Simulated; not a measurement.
# Tm2Mg2, PBE: a self-consistent calculation at fixed positions

Program: an electronic-structure code (development build), plane waves with its own PAW datasets. The cell is strained, with displaced atoms. It was generated, and needn't be a real material.

## Input

Lengths are in Å, energies in eV and positions fractional. Keys for the starting density, mixing and convergence are left out.

```yaml
crystal:
  lattice:
    - [7.465585, -0.017482, 0.006364]
    - [-0.008741, 3.740376, 0.003422]
    - [0.003182, 0.003422, 3.738146]
  atoms:
    - { symbol: Tm, position: [0.251617, 0.551794, 0.569558] }
    - { symbol: Tm, position: [0.773645, 0.44339, 0.446842] }
    - { symbol: Mg, position: [0.978225, 0.985674, 0.975249] }
    - { symbol: Mg, position: [0.496388, 0.948663, 0.975484] }
kpoints:
  mp_grid: { grid: [3, 5, 5], shift: [0.0, 0.5, 0.5] }
magnetization:
  spin_polarized: false
scf:
  occupations: { method: fermi_dirac }
  lower_state_search: "off"
hamiltonian:
  pseudopotentials: { kind: paw }
  xc: pbe
basis:
  ecutwfc: 420
```

## Result

- Free energy: -29670.1054 eV per cell, -7417.5264 eV per atom (its zero depends on the PAW datasets)
- Energy extrapolated to zero smearing: -29669.7343 eV per cell
- Valence electrons: 66
- k-points at the start of the run: 38
- Spin: not polarised

Electrons near each atom are the smooth valence density's integral over a sphere (radii in Å: Tm 1.40, Mg 1.40). The spheres may overlap, only waves up to 11 Å⁻¹ are summed, and the values aren't ionic charges.

| Atom | Electrons |
|---|---|
| Tm 1 | 20.90 |
| Tm 2 | 20.91 |
| Mg 3 | 9.07 |
| Mg 4 | 8.98 |

Long-wave Fourier components of the smooth valence density, as its integral over the cell times exp(-iG·r), in electrons:

| h k l | d, Å | Re | Im |
|---|---|---|---|
| 1 0 0 | 7.465 | 2.87 | 0.83 |
| 0 1 0 | 3.740 | -18.0 | 2.68 |
| 0 0 1 | 3.738 | -17.1 | 4.10 |
| 2 0 0 | 3.733 | -19.1 | 8.00 |
| 1 -1 0 | 3.350 | -12.9 | 3.81 |
| 1 0 1 | 3.345 | 10.1 | -0.52 |
| 1 0 -1 | 3.340 | -14.6 | 1.25 |
| 1 1 0 | 3.338 | 9.17 | -1.43 |
| 2 -1 0 | 2.648 | 38.5 | -5.09 |
| 0 1 1 | 2.647 | 34.2 | 3.86 |
| 2 0 1 | 2.644 | 40.3 | -1.81 |
| 0 1 -1 | 2.642 | 42.3 | 2.63 |
| 2 0 -1 | 2.639 | 38.3 | -2.64 |
| 2 1 0 | 2.636 | 40.7 | 0.67 |

This state isn't known to be the ground state.
